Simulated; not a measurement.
# Ge4Ho3Ni4, r2SCAN: a self-consistent calculation at fixed positions

Program: an electronic-structure code (development build), plane waves with its own PAW datasets. The cell is a known structure type with other elements put in, then strained and with its atoms displaced. It was generated, and needn't be a real material.

## Input

Lengths are in Å, energies in eV and positions fractional. Keys for the starting density, mixing and convergence are left out.

```yaml
crystal:
  lattice:
    - [-0.008198, 6.756994, 0.042493]
    - [3.977789, -0.004847, 0.128393]
    - [1.769996, 3.334038, -6.620869]
  atoms:
    - { symbol: Ge, position: [0.213916, 0.293175, 0.565667] }
    - { symbol: Ge, position: [0.805905, 0.823824, 0.414341] }
    - { symbol: Ho, position: [0.384199, 0.91015, 0.253193] }
    - { symbol: Ho, position: [0.655281, 0.14061, 0.742809] }
    - { symbol: Ge, position: [0.712971, 0.53749, 0.992326] }
    - { symbol: Ge, position: [0.284499, 0.480499, 0.00611] }
    - { symbol: Ni, position: [0.39757, 0.659129, 0.65362] }
    - { symbol: Ni, position: [0.995955, 0.648837, 0.64021] }
    - { symbol: Ni, position: [0.622433, 0.333756, 0.35355] }
    - { symbol: Ni, position: [0.029609, 0.318969, 0.352113] }
    - { symbol: Ho, position: [0.9834, 0.009816, 0.027072] }
kpoints:
  mp_grid: { grid: [3, 5, 3], shift: [0.0, 0.5, 0.5] }
magnetization:
  spin_polarized: false
scf:
  occupations: { method: fermi_dirac }
  lower_state_search: standard
hamiltonian:
  pseudopotentials: { kind: paw }
  xc: r2scan
basis:
  ecutwfc: 500
```

## Result

- Free energy: -74582.1856 eV per cell, -6780.1987 eV per atom (its zero depends on the PAW datasets)
- Energy extrapolated to zero smearing: -74581.6108 eV per cell
- Valence electrons: 191
- k-points at the start of the run: 23
- Spin: not polarised

Electrons near each atom are the smooth valence density's integral over a sphere (radii in Å: Ge 1.40, Ho 1.40, Ni 1.38). The spheres may overlap, only waves up to 11 Å⁻¹ are summed, and the values aren't ionic charges.

| Atom | Electrons |
|---|---|
| Ge 1 | 13.58 |
| Ge 2 | 13.38 |
| Ho 3 | 19.02 |
| Ho 4 | 19.00 |
| Ge 5 | 13.27 |
| Ge 6 | 13.21 |
| Ni 7 | 17.71 |
| Ni 8 | 18.06 |
| Ni 9 | 17.78 |
| Ni 10 | 17.91 |
| Ho 11 | 19.10 |

Long-wave Fourier components of the smooth valence density, as its integral over the cell times exp(-iG·r), in electrons:

| h k l | d, Å | Re | Im |
|---|---|---|---|
| 0 0 1 | 6.696 | -20.5 | -4.59 |
| 1 0 0 | 6.063 | 3.51 | 3.39 |
| 1 0 1 | 6.002 | -1.27 | 0.24 |
| 0 1 0 | 3.876 | -11.9 | -6.18 |
| 1 0 -1 | 3.746 | 1.61 | 4.61 |
| 0 1 1 | 3.743 | -1.53 | -9.17 |
| 1 0 2 | 3.703 | 1.42 | -5.36 |
| 1 -1 0 | 3.429 | -3.34 | 10.6 |
| 1 1 1 | 3.419 | -9.00 | -1.32 |
| 2 0 1 | 3.378 | -2.24 | -1.09 |
| 0 0 2 | 3.348 | 1.47 | -3.84 |
| 1 1 0 | 3.124 | 7.99 | 6.79 |
| 1 -1 1 | 3.114 | 9.23 | -8.64 |
| 0 1 -1 | 3.067 | 21.1 | 13.8 |

This state isn't known to be the ground state.
